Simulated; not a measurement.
# O3PbTi, a composed functional: a self-consistent calculation at fixed positions

Program: an electronic-structure code (development build), plane waves with its own PAW datasets. The cell is strained, with displaced atoms. It was generated, and needn't be a real material.

## Input

Lengths are in Å, energies in eV and positions fractional. Keys for the starting density, mixing and convergence are left out.

```yaml
crystal:
  lattice:
    - [4.05831581, 0.08320914, 0.028083]
    - [0.08320914, 4.03608806, -0.04557953]
    - [0.02974399, -0.04827537, 4.22585242]
  atoms:
    - { symbol: O, position: [0.49747744, 0.99283544, 0.61258787] }
    - { symbol: O, position: [0.99979923, 0.49619331, 0.61143675] }
    - { symbol: O, position: [0.49954715, 0.49897804, 0.1247885] }
    - { symbol: Pb, position: [0.00677158, 0.00129722, 0.99910344] }
    - { symbol: Ti, position: [0.49746923, 0.5010141, 0.52120491], spin: 1.0 }
kpoints:
  mp_grid: { grid: [3, 3, 3], shift: [0, 0, 0] }
magnetization:
  spin_polarized: true
scf:
  occupations: { method: gaussian, width: 0.0624 }
hamiltonian:
  pseudopotentials: { kind: paw }
  xc: { preset: r2scan0, exx: 0.267 }
basis:
  ecutwfc: 500
```

## Result

The hybrid ran on the mesh above. Its free energy and density were then corrected to a 5×5×4 mesh, by adding the change that an r2SCAN run showed between the two meshes.

- Free energy: -16129.7480 eV per cell, -3225.9496 eV per atom (its zero depends on the PAW datasets)
- Valence electrons: 44
- k-points at the start of the run: 14
- Spin: collinear, with every site's spin moment under 0.01 μB

Electrons near each atom are the smooth valence density's integral over a sphere (radii in Å: O 0.95, Pb 1.40, Ti 1.40). The spheres may overlap, only waves up to 11 Å⁻¹ are summed, and the values aren't ionic charges.

| Atom | Electrons |
|---|---|
| O 1 | 5.71 |
| O 2 | 5.70 |
| O 3 | 5.79 |
| Pb 4 | 11.71 |
| Ti 5 | 11.84 |

Long-wave Fourier components of the smooth valence density, as the integral over the cell of the density times exp(-iG·r), in electrons:

| h k l | d, Å | Re | Im |
|---|---|---|---|
| 0 0 1 | 4.225 | -3.36 | 4.29 |
| 1 0 0 | 4.055 | -4.30 | -0.63 |
| 0 1 0 | 4.033 | -4.30 | 0.06 |
| 0 1 -1 | 2.951 | 11.2 | -2.51 |
| 1 0 1 | 2.947 | 11.1 | 2.11 |
| 1 1 0 | 2.921 | 9.63 | -0.65 |
| 1 0 -1 | 2.904 | 10.8 | -2.38 |
| 0 1 1 | 2.884 | 10.8 | 2.07 |
| 1 -1 0 | 2.802 | 9.27 | 0.14 |
| 1 1 -1 | 2.409 | 8.24 | 6.84 |
| 1 1 1 | 2.395 | 8.65 | -6.93 |
| 1 -1 1 | 2.364 | 8.11 | -7.25 |
| 1 -1 -1 | 2.308 | 8.13 | 6.12 |
| 0 0 2 | 2.112 | 10.6 | -11.1 |

This state isn't known to be the ground state. A hybrid can settle in a wrong state on a partly filled d or f shell, so these values are doubtful.
